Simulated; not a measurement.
# S2KCr, PBE: a self-consistent calculation at fixed positions

Program: an electronic-structure code (development build), plane waves with its own PAW datasets. The cell is strained, with displaced atoms. It was generated, and needn't be a real material.

## Input

Lengths are in Å, energies in eV and positions fractional. Keys for the starting density, mixing and convergence are left out.

```yaml
crystal:
  lattice:
    - [3.467279, -0.050276, -0.006513]
    - [-1.77718, 3.125063, 2.5e-05]
    - [0.01633, -2.073889, 6.933162]
  atoms:
    - { symbol: S, position: [0.269014, 0.579453, 0.828832] }
    - { symbol: S, position: [0.754801, 0.493346, 0.16624] }
    - { symbol: K, position: [0.478829, 0.996102, 0.503785] }
    - { symbol: Cr, position: [0.989193, 0.973942, 0.993879] }
kpoints:
  mp_grid: { grid: [6, 6, 3], shift: [0.0, 0.0, 0.5] }
magnetization:
  spin_polarized: false
scf:
  occupations: { method: fermi_dirac, width: 0.0424 }
  lower_state_search: "off"
hamiltonian:
  pseudopotentials: { kind: paw }
  xc: pbe
basis:
  ecutwfc: 420
```

## Result

- Free energy: -6721.9201 eV per cell, -1680.4800 eV per atom (its zero depends on the PAW datasets)
- Energy extrapolated to zero smearing: -6721.9025 eV per cell
- Valence electrons: 35
- k-points at the start of the run: 56
- Spin: not polarised

Electrons near each atom are the smooth valence density's integral over a sphere (radii in Å: S 1.32, K 1.40, Cr 1.40). The spheres may overlap, only waves up to 11 Å⁻¹ are summed, and the values aren't ionic charges.

| Atom | Electrons |
|---|---|
| S 1 | 5.55 |
| S 2 | 5.50 |
| K 3 | 7.92 |
| Cr 4 | 13.80 |

Long-wave Fourier components of the smooth valence density, as its integral over the cell times exp(-iG·r), in electrons:

| h k l | d, Å | Re | Im |
|---|---|---|---|
| 0 0 1 | 6.931 | 10.1 | 0.76 |
| 0 0 2 | 3.466 | 12.2 | 0.40 |
| 0 1 -1 | 3.066 | 3.02 | 1.30 |
| 1 -1 0 | 3.031 | 3.14 | -1.66 |
| 0 1 0 | 2.968 | 9.27 | 2.85 |
| 1 0 0 | 2.957 | 4.12 | -0.01 |
| 1 -1 1 | 2.936 | 9.31 | -0.98 |
| 1 0 -1 | 2.876 | 9.53 | 1.44 |
| 0 1 -2 | 2.664 | 16.1 | 0.30 |
| 1 -1 -1 | 2.641 | 15.9 | -0.15 |
| 1 0 1 | 2.587 | 16.0 | 1.18 |
| 0 1 1 | 2.482 | 1.43 | 2.21 |
| 1 -1 2 | 2.463 | 1.61 | -0.90 |
| 1 0 -2 | 2.432 | 1.33 | -0.48 |

This state isn't known to be the ground state.
